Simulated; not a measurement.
# YRh2Si2, PBE: a self-consistent calculation at fixed positions

Program: an electronic-structure code (development build), plane waves with its own PAW datasets. The cell is a known structure type with other elements put in, at an estimated volume. It was generated, and needn't be a real material.

## Input

Lengths are in Å, energies in eV and positions fractional. Keys for the starting density, mixing and convergence are left out.

```yaml
crystal:
  lattice:
    - [0.0, 4.111788, 0.0]
    - [4.111788, 0.0, 0.0]
    - [2.055894, 2.055894, -4.718163]
  atoms:
    - { symbol: "Y", position: [0.0, 0.0, 0.0] }
    - { symbol: Rh, position: [0.75, 0.25, 0.5] }
    - { symbol: Rh, position: [0.25, 0.75, 0.5] }
    - { symbol: Si, position: [0.375, 0.375, 0.25] }
    - { symbol: Si, position: [0.625, 0.625, 0.75] }
kpoints:
  mp_grid: { grid: [5, 5, 4], shift: [0.0, 0.0, 0.5] }
magnetization:
  spin_polarized: false
scf:
  occupations: { method: methfessel_paxton, width: 0.0562 }
  lower_state_search: "off"
hamiltonian:
  pseudopotentials: { kind: paw }
  xc: pbe
basis:
  ecutwfc: 420
```

## Result

- Free energy: -17931.5102 eV per cell, -3586.3020 eV per atom (its zero depends on the PAW datasets)
- Energy extrapolated to zero smearing: -17931.5101 eV per cell
- Valence electrons: 53
- k-points at the start of the run: 30
- Spin: not polarised

Electrons near each atom are the smooth valence density's integral over a sphere (radii in Å: Y 1.40, Rh 1.40, Si 1.40). The spheres may overlap, only waves up to 11 Å⁻¹ are summed, and the values aren't ionic charges.

| Atom | Electrons |
|---|---|
| Y 1 | 8.90 |
| Rh 2 | 16.65 |
| Rh 3 | 16.65 |
| Si 4 | 4.00 |
| Si 5 | 4.00 |

Long-wave Fourier components of the smooth valence density, as its integral over the cell times exp(-iG·r), in electrons:

| h k l | d, Å | Re | Im |
|---|---|---|---|
| 0 0 1 | 4.718 | -20.1 | 0.00 |
| 0 1 0 | 3.769 | 4.04 | 0.00 |
| 0 1 1 | 3.769 | 4.04 | 0.00 |
| 1 0 0 | 3.769 | 4.04 | 0.00 |
| 1 0 1 | 3.769 | 4.04 | 0.00 |
| 1 1 1 | 2.908 | -13.9 | 0.00 |
| 1 -1 0 | 2.908 | -13.9 | 0.00 |
| 0 1 2 | 2.498 | 4.88 | 0.00 |
| 0 1 -1 | 2.498 | 4.88 | 0.00 |
| 1 0 2 | 2.498 | 4.88 | 0.00 |
| 1 0 -1 | 2.498 | 4.88 | 0.00 |
| 1 1 0 | 2.475 | 21.7 | 0.00 |
| 1 1 2 | 2.475 | 21.7 | 0.00 |
| 1 -1 1 | 2.475 | 21.7 | 0.00 |

This state isn't known to be the ground state.
